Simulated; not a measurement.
# Se6Yb2Ba2Au2, PBE: a self-consistent calculation at fixed positions

Program: an electronic-structure code (development build), plane waves with its own PAW datasets. The cell is a known structure type with other elements put in, then strained and with its atoms displaced. It was generated, and needn't be a real material.

## Input

Lengths are in Å, energies in eV and positions fractional. Keys for the starting density, mixing and convergence are left out.

```yaml
crystal:
  lattice:
    - [4.238267, 0.039794, 0.004154]
    - [2.052828, -6.865082, -0.108848]
    - [-0.01051, -0.168443, -10.58865]
  atoms:
    - { symbol: Se, position: [0.340534, 0.287436, 0.947547] }
    - { symbol: Se, position: [0.670634, 0.7268, 0.453486] }
    - { symbol: Se, position: [0.680694, 0.69886, 0.056971] }
    - { symbol: Se, position: [0.371759, 0.284312, 0.553681] }
    - { symbol: Yb, position: [0.993573, 0.018719, 0.994469] }
    - { symbol: Yb, position: [0.981254, 0.973849, 0.499095] }
    - { symbol: Ba, position: [0.74337, 0.509627, 0.759364] }
    - { symbol: Ba, position: [0.250885, 0.516499, 0.249423] }
    - { symbol: Se, position: [0.096069, 0.846692, 0.741075] }
    - { symbol: Se, position: [0.932641, 0.158686, 0.243587] }
    - { symbol: Au, position: [0.436188, 0.07478, 0.73806] }
    - { symbol: Au, position: [0.543115, 0.924756, 0.25272] }
kpoints:
  mp_grid: { grid: [5, 3, 2], shift: [0.5, 0.0, 0.0] }
magnetization:
  spin_polarized: false
scf:
  occupations: { method: fermi_dirac }
  lower_state_search: "off"
hamiltonian:
  pseudopotentials: { kind: paw }
  xc: pbe
basis:
  ecutwfc: 420
```

## Result

- Free energy: -98617.8824 eV per cell, -8218.1569 eV per atom (its zero depends on the PAW datasets)
- Energy extrapolated to zero smearing: -98617.6675 eV per cell
- Valence electrons: 202
- k-points at the start of the run: 16
- Spin: not polarised

Electrons near each atom are the smooth valence density's integral over a sphere (radii in Å: Se 1.40, Yb 1.40, Ba 1.40, Au 1.40). The spheres may overlap, only waves up to 11 Å⁻¹ are summed, and the values aren't ionic charges.

| Atom | Electrons |
|---|---|
| Se 1 | 15.10 |
| Se 2 | 15.22 |
| Se 3 | 15.05 |
| Se 4 | 15.11 |
| Yb 5 | 21.96 |
| Yb 6 | 22.10 |
| Ba 7 | 7.37 |
| Ba 8 | 7.38 |
| Se 9 | 15.23 |
| Se 10 | 15.11 |
| Au 11 | 17.97 |
| Au 12 | 17.93 |

Long-wave Fourier components of the smooth valence density, as its integral over the cell times exp(-iG·r), in electrons:

| h k l | d, Å | Re | Im |
|---|---|---|---|
| 0 0 1 | 10.585 | -1.66 | 0.83 |
| 0 1 0 | 6.881 | 61.3 | 1.90 |
| 0 1 1 | 5.856 | 5.32 | -6.37 |
| 0 1 -1 | 5.687 | -13.9 | -8.43 |
| 0 0 2 | 5.292 | 12.5 | -3.80 |
| 0 1 2 | 4.261 | -0.63 | -0.17 |
| 0 1 -2 | 4.132 | -0.77 | 0.69 |
| 1 0 0 | 4.072 | 5.29 | 2.09 |
| 1 1 0 | 4.029 | -3.73 | 2.84 |
| 1 0 -1 | 3.814 | -21.4 | -0.01 |
| 1 0 1 | 3.787 | 28.8 | -3.19 |
| 1 1 1 | 3.775 | -15.5 | -7.63 |
| 1 1 -1 | 3.755 | 17.7 | -11.3 |
| 0 0 3 | 3.528 | 1.51 | 2.45 |

This state isn't known to be the ground state.
